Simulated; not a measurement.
# LaNi2Si2, a composed functional: a self-consistent calculation at fixed positions

Program: an electronic-structure code (development build), plane waves with its own PAW datasets. The cell is a known structure type with other elements put in, then strained and with its atoms displaced. It was generated, and needn't be a real material.

## Input

Lengths are in Å, energies in eV and positions fractional. Keys for the starting density, mixing and convergence are left out.

```yaml
crystal:
  lattice:
    - [0.01701, 3.997823, 0.026061]
    - [3.996465, 0.01701, -0.004919]
    - [2.012631, 1.976194, -4.790742]
  atoms:
    - { symbol: La, position: [0.971389, 0.973187, 0.083003], spin: 0.0 }
    - { symbol: Ni, position: [0.795342, 0.202868, 0.559546], spin: 2.0 }
    - { symbol: Ni, position: [0.332545, 0.786656, 0.512391], spin: -2.0 }
    - { symbol: Si, position: [0.348937, 0.382384, 0.277709], spin: 0.0 }
    - { symbol: Si, position: [0.595887, 0.583083, 0.742832], spin: 0.0 }
kpoints:
  mp_grid: { grid: [3, 3, 2], shift: [0, 0, 0] }
magnetization:
  spin_polarized: true
scf:
  occupations: { method: fermi_dirac }
hamiltonian:
  pseudopotentials: { kind: paw }
  xc: { exchange: pbesol, correlation: pbesol, exx: { coeff: 0.121 } }
basis:
  ecutwfc: 420
```

## Result

The hybrid ran on the mesh above. Its free energy and density were then corrected to a 5×5×4 mesh, by adding the change that a PBEsol run showed between the two meshes.

- Free energy: -19042.3045 eV per cell, -3808.4609 eV per atom (its zero depends on the PAW datasets)
- Valence electrons: 55
- k-points at the start of the run: 10
- Spin: collinear
- Total spin moment of the cell: about 0.1 μB

Electrons near each atom are the smooth valence density's integral over a sphere (radii in Å: La 1.40, Ni 1.38, Si 1.40). The spheres may overlap, only waves up to 11 Å⁻¹ are summed, and the values aren't ionic charges. The spin moments are the program's own, from other spheres that don't overlap.

| Atom | Electrons | Spin moment, μB |
|---|---|---|
| La 1 | 8.40 | 0.00 |
| Ni 2 | 18.17 | 0.02 |
| Ni 3 | 18.33 | 0.02 |
| Si 4 | 3.82 | 0.00 |
| Si 5 | 4.35 | 0.00 |

Long-wave Fourier components of the smooth valence density, as its integral over the cell times exp(-iG·r), in electrons:

| h k l | d, Å | Re | Im |
|---|---|---|---|
| 0 0 1 | 4.801 | -25.2 | 3.54 |
| 1 0 0 | 3.708 | -0.30 | 1.90 |
| 0 1 1 | 3.693 | 0.07 | -1.33 |
| 0 1 0 | 3.686 | 10.4 | 0.85 |
| 1 0 1 | 3.674 | 2.25 | -1.54 |
| 1 1 1 | 2.838 | -16.2 | 14.4 |
| 1 -1 0 | 2.814 | -18.5 | 11.3 |
| 1 0 -1 | 2.514 | 9.35 | 0.89 |
| 0 1 2 | 2.501 | 2.05 | -1.74 |
| 0 1 -1 | 2.495 | -6.68 | -0.66 |
| 1 0 2 | 2.483 | 5.49 | -5.19 |
| 1 1 0 | 2.451 | 23.7 | -7.32 |
| 1 -1 -1 | 2.440 | 25.7 | -3.82 |
| 1 1 2 | 2.435 | 18.1 | -19.5 |

This state isn't known to be the ground state.
